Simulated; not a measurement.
# Sr2Ge4Cd4, a composed functional: a self-consistent calculation at fixed positions

Program: an electronic-structure code (development build), plane waves with its own PAW datasets. The cell is a slab in vacuum. It was generated, and needn't be a real material.

## Input

Lengths are in Å, energies in eV and positions fractional. Keys for the starting density, mixing and convergence are left out.

```yaml
crystal:
  lattice:
    - [4.613487, 0.0, 0.0]
    - [-0.08344, 4.521332, 0.0]
    - [0.0, 0.0, 27.18442057]
  atoms:
    - { symbol: Sr, position: [0.16008, 0.202192, 0.35982574] }
    - { symbol: Sr, position: [0.680443, 0.661552, 0.57750285] }
    - { symbol: Ge, position: [0.677186, 0.66359, 0.40790763] }
    - { symbol: Ge, position: [0.212166, 0.169612, 0.62616499] }
    - { symbol: Ge, position: [0.702035, 0.672455, 0.3126791] }
    - { symbol: Ge, position: [0.187525, 0.16147, 0.52351153] }
    - { symbol: Cd, position: [0.143472, 0.668199, 0.46607464] }
    - { symbol: Cd, position: [0.674844, 0.15637, 0.68732091] }
    - { symbol: Cd, position: [0.652698, 0.199865, 0.47175794] }
    - { symbol: Cd, position: [0.15397, 0.701852, 0.6797873] }
kpoints:
  mp_grid: { grid: [4, 4, 1], shift: [0.0, 0.0, 0.0] }
magnetization:
  spin_polarized: false
scf:
  occupations: { method: fermi_dirac }
  lower_state_search: "off"
hamiltonian:
  pseudopotentials: { kind: paw }
  xc: { exchange: { slater: 0.78, rpbe: 0.22 }, correlation: lda }
efield:
  axis: 3
  dipole_correction: true
  amplitude: -0.182
basis:
  ecutwfc: 420
```

## Result

- Free energy: -56570.8760 eV per cell, -5657.0876 eV per atom (its zero depends on the PAW datasets)
- Energy extrapolated to zero smearing: -56570.7573 eV per cell
- Valence electrons: 156
- k-points at the start of the run: 10
- Spin: not polarised

Electrons near each atom are the smooth valence density's integral over a sphere (radii in Å: Sr 1.40, Ge 1.40, Cd 1.40). The spheres may overlap, only waves up to 11 Å⁻¹ are summed, and the values aren't ionic charges.

| Atom | Electrons |
|---|---|
| Sr 1 | 7.98 |
| Sr 2 | 7.98 |
| Ge 3 | 12.91 |
| Ge 4 | 12.90 |
| Ge 5 | 12.63 |
| Ge 6 | 12.91 |
| Cd 7 | 18.83 |
| Cd 8 | 18.67 |
| Cd 9 | 18.85 |
| Cd 10 | 18.74 |

Long-wave Fourier components of the smooth valence density, as its integral over the cell times exp(-iG·r), in electrons:

| h k l | d, Å | Re | Im |
|---|---|---|---|
| 0 0 1 | 27.184 | -111 | 17.2 |
| 0 0 2 | 13.592 | 22.2 | -8.03 |
| 0 0 3 | 9.062 | 23.3 | -21.5 |
| 0 0 4 | 6.796 | 0.71 | 41.1 |
| 0 0 5 | 5.437 | -41.7 | -32.9 |
| 1 0 0 | 4.613 | 1.99 | 1.59 |
| 1 0 1 | 4.548 | 14.6 | 8.97 |
| 1 0 -1 | 4.548 | -19.2 | -2.27 |
| 0 0 6 | 4.531 | 41.3 | 10.7 |
| 0 1 0 | 4.521 | 0.01 | 0.18 |
| 0 1 1 | 4.460 | 15.3 | 18.5 |
| 0 1 -1 | 4.460 | -14.4 | -11.2 |
| 1 0 2 | 4.368 | -18.6 | -16.5 |
| 1 0 -2 | 4.368 | 22.9 | -3.79 |

This state isn't known to be the ground state.
